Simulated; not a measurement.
# O7Ce2Bi2La, r2SCAN +U: a self-consistent calculation at fixed positions

Program: an electronic-structure code (development build), plane waves with its own PAW datasets. The cell is a known structure type with other elements put in, at an estimated volume. It was generated, and needn't be a real material.

## Input

Lengths are in Å, energies in eV and positions fractional. Keys for the starting density, mixing and convergence are left out.

```yaml
crystal:
  lattice:
    - [0.0, 4.528002, 0.0]
    - [4.528002, 0.0, 0.0]
    - [2.264001, 2.264001, -11.010831]
  atoms:
    - { symbol: O, position: [0.288, 0.288, 0.424] }
    - { symbol: O, position: [0.712, 0.712, 0.576] }
    - { symbol: O, position: [0.5, 0.5, 0.0] }
    - { symbol: Ce, position: [0.75, 0.25, 0.5] }
    - { symbol: Ce, position: [0.25, 0.75, 0.5] }
    - { symbol: O, position: [0.598, 0.098, 0.804] }
    - { symbol: O, position: [0.098, 0.598, 0.804] }
    - { symbol: O, position: [0.402, 0.902, 0.196] }
    - { symbol: O, position: [0.902, 0.402, 0.196] }
    - { symbol: Bi, position: [0.3872, 0.3872, 0.2256] }
    - { symbol: Bi, position: [0.6128, 0.6128, 0.7744] }
    - { symbol: La, position: [0.0, 0.0, 0.0] }
kpoints:
  mp_grid: { grid: [4, 4, 2], shift: [0.0, 0.0, 0.0] }
magnetization:
  spin_polarized: false
scf:
  occupations: { method: fermi_dirac }
hamiltonian:
  pseudopotentials: { kind: paw }
  xc: r2scan
  hubbard:
    projectors: all-electron-ortho-atomic
    sites: [{ species: La, l: f, u_eff: 5.08 }]
basis:
  ecutwfc: 500
```

## Result

- Free energy: -48248.2124 eV per cell, -4020.6844 eV per atom (its zero depends on the PAW datasets)
- Energy extrapolated to zero smearing: -48247.9717 eV per cell
- Valence electrons: 107
- k-points at the start of the run: 14
- Spin: not polarised

Electrons near each atom are the smooth valence density's integral over a sphere (radii in Å: O 0.95, Ce 1.40, Bi 1.40, La 1.40). The spheres may overlap, only waves up to 11 Å⁻¹ are summed, and the values aren't ionic charges.

| Atom | Electrons |
|---|---|
| O 1 | 5.77 |
| O 2 | 5.77 |
| O 3 | 5.52 |
| Ce 4 | 9.52 |
| Ce 5 | 9.52 |
| O 6 | 5.57 |
| O 7 | 5.57 |
| O 8 | 5.57 |
| O 9 | 5.57 |
| Bi 10 | 12.74 |
| Bi 11 | 12.74 |
| La 12 | 7.76 |

Eigenvalues of the Hubbard occupation matrices (for one spin):

- La 12 4f: 0.00 0.00 0.00 0.00 0.01 0.01 0.01

Long-wave Fourier components of the smooth valence density, as its integral over the cell times exp(-iG·r), in electrons:

| h k l | d, Å | Re | Im |
|---|---|---|---|
| 0 0 1 | 11.011 | -4.30 | 0.00 |
| 0 0 2 | 5.505 | -3.40 | 0.00 |
| 0 1 0 | 4.435 | -17.8 | 0.00 |
| 0 1 1 | 4.435 | -17.8 | 0.00 |
| 1 0 0 | 4.435 | -17.8 | 0.00 |
| 1 0 1 | 4.435 | -17.8 | 0.00 |
| 0 1 2 | 3.854 | 17.2 | 0.00 |
| 0 1 -1 | 3.854 | 17.2 | 0.00 |
| 1 0 2 | 3.854 | 17.2 | 0.00 |
| 1 0 -1 | 3.854 | 17.2 | 0.00 |
| 0 0 3 | 3.670 | -29.3 | 0.00 |
| 1 1 1 | 3.202 | 6.09 | 0.00 |
| 1 -1 0 | 3.202 | 6.09 | 0.00 |
| 0 1 3 | 3.157 | 5.82 | 0.00 |

This state isn't known to be the ground state.
